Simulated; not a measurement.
# Li6Au2, a composed functional: a self-consistent calculation at fixed positions

Program: an electronic-structure code (development build), plane waves with its own PAW datasets. The cell is strained, with displaced atoms. It was generated, and needn't be a real material.

## Input

Lengths are in Å, energies in eV and positions fractional. Keys for the starting density, mixing and convergence are left out.

```yaml
crystal:
  lattice:
    - [-6.276758, 3.172587, 3.154927]
    - [3.116887, -0.010327, 3.122271]
    - [3.133518, 3.189822, -0.026958]
  atoms:
    - { symbol: Li, position: [0.132148, 0.308855, 0.429969] }
    - { symbol: Li, position: [0.612131, 0.866849, 0.821985] }
    - { symbol: Li, position: [0.353534, 0.043455, 0.180025] }
    - { symbol: Li, position: [0.874307, 0.65266, 0.627674] }
    - { symbol: Li, position: [0.264676, 0.774391, 0.715335] }
    - { symbol: Li, position: [0.81345, 0.270592, 0.289189] }
    - { symbol: Au, position: [0.981002, 0.006199, 0.998923] }
    - { symbol: Au, position: [0.490454, 0.511831, 0.46206] }
kpoints:
  mp_grid: { grid: [2, 3, 3], shift: [0, 0, 0] }
magnetization:
  spin_polarized: false
scf:
  occupations: { method: fermi_dirac }
hamiltonian:
  pseudopotentials: { kind: paw }
  xc:
    exchange: pbe
    correlation: pbe
    exx: { coeff: 0.489, omega: 0.267 }
basis:
  ecutwfc: 420
```

## Result

The hybrid ran on the mesh above. Its free energy and density were then corrected to a 3×5×5 mesh, by adding the change that a PBE run showed between the two meshes.

- Free energy: -27541.1816 eV per cell, -3442.6477 eV per atom (its zero depends on the PAW datasets)
- Valence electrons: 56
- k-points at the start of the run: 10
- Spin: not polarised

Electrons near each atom are the smooth valence density's integral over a sphere (radii in Å: Li 1.40, Au 1.40). The spheres may overlap, only waves up to 11 Å⁻¹ are summed, and the values aren't ionic charges.

| Atom | Electrons |
|---|---|
| Li 1 | 2.87 |
| Li 2 | 2.79 |
| Li 3 | 2.87 |
| Li 4 | 2.84 |
| Li 5 | 2.64 |
| Li 6 | 2.68 |
| Au 7 | 17.89 |
| Au 8 | 17.88 |

Long-wave Fourier components of the smooth valence density, as its integral over the cell times exp(-iG·r), in electrons:

| h k l | d, Å | Re | Im |
|---|---|---|---|
| 1 0 0 | 7.282 | 0.75 | 0.37 |
| 0 0 1 | 3.845 | -2.16 | -2.63 |
| 0 1 0 | 3.786 | 1.55 | 1.24 |
| 1 -1 -1 | 3.772 | 0.09 | 2.81 |
| 1 0 -1 | 3.662 | 24.0 | 0.11 |
| 2 0 0 | 3.641 | 22.9 | 6.69 |
| 1 -1 0 | 3.636 | 23.4 | 4.42 |
| 0 1 1 | 3.620 | 22.1 | 2.29 |
| 1 0 1 | 3.188 | 20.1 | 4.73 |
| 1 1 0 | 3.137 | 20.8 | -2.29 |
| 2 -1 -1 | 3.132 | 20.0 | 1.71 |
| 2 -1 0 | 2.896 | -0.14 | 0.87 |
| 2 0 -1 | 2.896 | -1.51 | 3.59 |
| 1 1 1 | 2.886 | -0.90 | -2.04 |

This state isn't known to be the ground state.
